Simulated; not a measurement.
# Zn3Sb2, a composed functional: a self-consistent calculation at fixed positions

Program: an electronic-structure code (development build), plane waves with its own PAW datasets. The cell is a known structure type with other elements put in, at an estimated volume, with no exact symmetry. It was generated, and needn't be a real material.

## Input

Lengths are in Å, energies in eV and positions fractional. Keys for the starting density, mixing and convergence are left out.

```yaml
crystal:
  lattice:
    - [4.59808157, -0.00077513, 0.00026808]
    - [-2.29971149, 3.98250301, 0.00045985]
    - [0.00042371, 0.00108437, 7.26936959]
  atoms:
    - { symbol: Zn, position: [0.3584, 0.705732, 0.639313] }
    - { symbol: Zn, position: [0.674737, 0.331917, 0.384994] }
    - { symbol: Sb, position: [0.298778, 0.662198, 0.223845] }
    - { symbol: Sb, position: [0.664942, 0.34961, 0.765433] }
    - { symbol: Zn, position: [0.994957, 0.012113, 0.016844] }
kpoints:
  mp_grid: { grid: [5, 5, 3], shift: [0.0, 0.0, 0.0] }
magnetization:
  spin_polarized: false
scf:
  occupations: { method: fermi_dirac, width: 0.0121 }
  lower_state_search: "off"
hamiltonian:
  pseudopotentials: { kind: paw }
  xc: { exchange: { b88: 0.48, pbe: 0.52 }, correlation: vwn5 }
basis:
  ecutwfc: 420
```

## Result

- Free energy: -23177.2626 eV per cell, -4635.4525 eV per atom (its zero depends on the PAW datasets)
- Energy extrapolated to zero smearing: -23177.2616 eV per cell
- Valence electrons: 66
- k-points at the start of the run: 38
- Spin: not polarised

Electrons near each atom are the smooth valence density's integral over a sphere (radii in Å: Zn 1.40, Sb 1.40). The spheres may overlap, only waves up to 11 Å⁻¹ are summed, and the values aren't ionic charges.

| Atom | Electrons |
|---|---|
| Zn 1 | 11.06 |
| Zn 2 | 11.06 |
| Sb 3 | 13.09 |
| Sb 4 | 13.13 |
| Zn 5 | 10.90 |

Long-wave Fourier components of the smooth valence density, as its integral over the cell times exp(-iG·r), in electrons:

| h k l | d, Å | Re | Im |
|---|---|---|---|
| 0 0 1 | 7.269 | -0.90 | 0.13 |
| 1 -1 0 | 3.983 | -12.7 | -0.88 |
| 0 1 0 | 3.982 | -9.87 | 0.58 |
| 1 0 0 | 3.982 | -9.64 | 0.38 |
| 0 0 2 | 3.635 | -11.3 | -3.24 |
| 0 1 1 | 3.493 | 17.0 | -0.32 |
| 1 -1 -1 | 3.493 | 8.70 | 1.43 |
| 1 -1 1 | 3.493 | 20.6 | 3.07 |
| 1 0 1 | 3.492 | 7.67 | -6.73 |
| 0 1 -1 | 3.492 | 8.12 | 0.84 |
| 1 0 -1 | 3.492 | 21.9 | 2.73 |
| 0 1 2 | 2.685 | 33.9 | -5.86 |
| 1 -1 -2 | 2.685 | -0.37 | 0.76 |
| 1 0 2 | 2.685 | -2.29 | 2.35 |

This state isn't known to be the ground state.
